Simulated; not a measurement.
# Ti3TbIr4, a composed functional: a self-consistent calculation at fixed positions

Program: an electronic-structure code (development build), plane waves with its own PAW datasets. The cell is a crystal's, with a point defect. It was generated, and needn't be a real material.

## Input

Lengths are in Å, energies in eV and positions fractional. Keys for the starting density, mixing and convergence are left out.

```yaml
crystal:
  lattice:
    - [4.463372, -0.014449, -0.007877]
    - [-0.014449, 4.409345, -0.01401]
    - [-0.013218, -0.02351, 7.343106]
  atoms:
    - { symbol: Ti, position: [0.993138, 0.506354, 0.243986] }
    - { symbol: Ti, position: [0.974474, 0.491244, 0.753182] }
    - { symbol: Ti, position: [0.494266, 0.994969, 0.251976] }
    - { symbol: Tb, position: [0.510945, 0.007969, 0.745999] }
    - { symbol: Ir, position: [0.030806, 0.998171, 0.998202] }
    - { symbol: Ir, position: [0.997076, 0.005791, 0.511247] }
    - { symbol: Ir, position: [0.501481, 0.498355, 0.006084] }
    - { symbol: Ir, position: [0.500885, 0.50144, 0.498249] }
kpoints:
  mp_grid: { grid: [4, 4, 3], shift: [0.0, 0.0, 0.5] }
magnetization:
  spin_polarized: false
scf:
  occupations: { method: fermi_dirac }
  lower_state_search: "off"
hamiltonian:
  pseudopotentials: { kind: paw }
  xc: { exchange: rpbe, correlation: lyp }
basis:
  ecutwfc: 420
```

## Result

- Free energy: -65199.8165 eV per cell, -8149.9771 eV per atom (its zero depends on the PAW datasets)
- Energy extrapolated to zero smearing: -65199.4508 eV per cell
- Valence electrons: 123
- k-points at the start of the run: 26
- Spin: not polarised

Electrons near each atom are the smooth valence density's integral over a sphere (radii in Å: Ti 1.40, Tb 1.40, Ir 1.40). The spheres may overlap, only waves up to 11 Å⁻¹ are summed, and the values aren't ionic charges.

| Atom | Electrons |
|---|---|
| Ti 1 | 10.72 |
| Ti 2 | 10.82 |
| Ti 3 | 10.74 |
| Tb 4 | 17.19 |
| Ir 5 | 15.88 |
| Ir 6 | 15.88 |
| Ir 7 | 15.88 |
| Ir 8 | 15.87 |

Long-wave Fourier components of the smooth valence density, as its integral over the cell times exp(-iG·r), in electrons:

| h k l | d, Å | Re | Im |
|---|---|---|---|
| 0 0 1 | 7.343 | 0.08 | 6.87 |
| 1 0 0 | 4.463 | -5.86 | 0.48 |
| 0 1 0 | 4.409 | 5.49 | -0.93 |
| 1 0 -1 | 3.820 | 3.01 | 1.10 |
| 1 0 1 | 3.808 | -1.49 | -6.07 |
| 0 1 -1 | 3.791 | -2.70 | -6.31 |
| 0 1 1 | 3.769 | 0.90 | 7.02 |
| 0 0 2 | 3.671 | 8.62 | -2.83 |
| 1 -1 0 | 3.147 | 6.94 | -2.99 |
| 1 1 0 | 3.127 | 7.13 | -2.96 |
| 1 -1 1 | 2.895 | -0.33 | -6.75 |
| 1 -1 -1 | 2.890 | -0.10 | 1.20 |
| 1 1 -1 | 2.884 | 0.13 | 2.27 |
| 1 1 1 | 2.869 | -0.48 | -5.21 |

A later search on this cell and these settings reached a state 1.2 meV per atom lower, so the state above isn't the ground state.
